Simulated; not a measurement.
# Ba2Sb4, PBE: a self-consistent calculation at fixed positions

Program: an electronic-structure code (development build), plane waves with its own PAW datasets. The cell matches entry 8100903 of the Crystallography Open Database, at 0.984 times its volume per atom.

## Input

Lengths are in Å, energies in eV and positions fractional. Keys for the starting density, mixing and convergence are left out.

```yaml
crystal:
  lattice:
    - [5.148312, 0.0, 0.0]
    - [0.0, 4.332777, 0.0]
    - [-1.878763, 0.0, 9.189257]
  atoms:
    - { symbol: Ba, position: [0.41978, 0.25, 0.2847] }
    - { symbol: Ba, position: [0.58022, 0.75, 0.7153] }
    - { symbol: Sb, position: [0.82881, 0.25, 0.02234] }
    - { symbol: Sb, position: [0.17119, 0.75, 0.97766] }
    - { symbol: Sb, position: [0.0391, 0.25, 0.6047] }
    - { symbol: Sb, position: [0.9609, 0.75, 0.3953] }
kpoints:
  mp_grid: { grid: [4, 4, 2], shift: [0.5, 0.0, 0.0] }
magnetization:
  spin_polarized: false
scf:
  occupations: { method: gaussian, width: 0.0176 }
  lower_state_search: "off"
hamiltonian:
  pseudopotentials: { kind: paw }
  xc: pbe
basis:
  ecutwfc: 420
```

## Result

- Free energy: -37841.4569 eV per cell, -6306.9095 eV per atom (its zero depends on the PAW datasets)
- Energy extrapolated to zero smearing: -37841.4569 eV per cell
- Valence electrons: 80
- k-points at the start of the run: 12
- Spin: not polarised

Electrons near each atom are the smooth valence density's integral over a sphere (radii in Å: Ba 1.40, Sb 1.40). The spheres may overlap, only waves up to 11 Å⁻¹ are summed, and the values aren't ionic charges.

| Atom | Electrons |
|---|---|
| Ba 1 | 7.39 |
| Ba 2 | 7.39 |
| Sb 3 | 13.10 |
| Sb 4 | 13.10 |
| Sb 5 | 13.13 |
| Sb 6 | 13.13 |

Long-wave Fourier components of the smooth valence density, as its integral over the cell times exp(-iG·r), in electrons:

| h k l | d, Å | Re | Im |
|---|---|---|---|
| 0 0 1 | 9.189 | 1.83 | 0.00 |
| 1 0 0 | 5.044 | 23.7 | 0.00 |
| 1 0 -1 | 4.850 | -5.25 | 0.00 |
| 0 0 2 | 4.595 | 17.3 | 0.00 |
| 1 0 1 | 4.090 | -3.57 | 0.00 |
| 0 1 1 | 3.919 | 0.34 | 0.00 |
| 0 1 -1 | 3.919 | -0.34 | 0.00 |
| 1 0 -2 | 3.796 | 20.3 | 0.00 |
| 1 1 0 | 3.287 | 8.41 | 0.00 |
| 1 -1 0 | 3.287 | -8.41 | 0.00 |
| 1 1 -1 | 3.231 | 4.45 | 0.00 |
| 1 -1 -1 | 3.231 | -4.45 | 0.00 |
| 0 1 2 | 3.152 | -20.0 | 0.00 |
| 0 1 -2 | 3.152 | 20.0 | 0.00 |

This state isn't known to be the ground state.
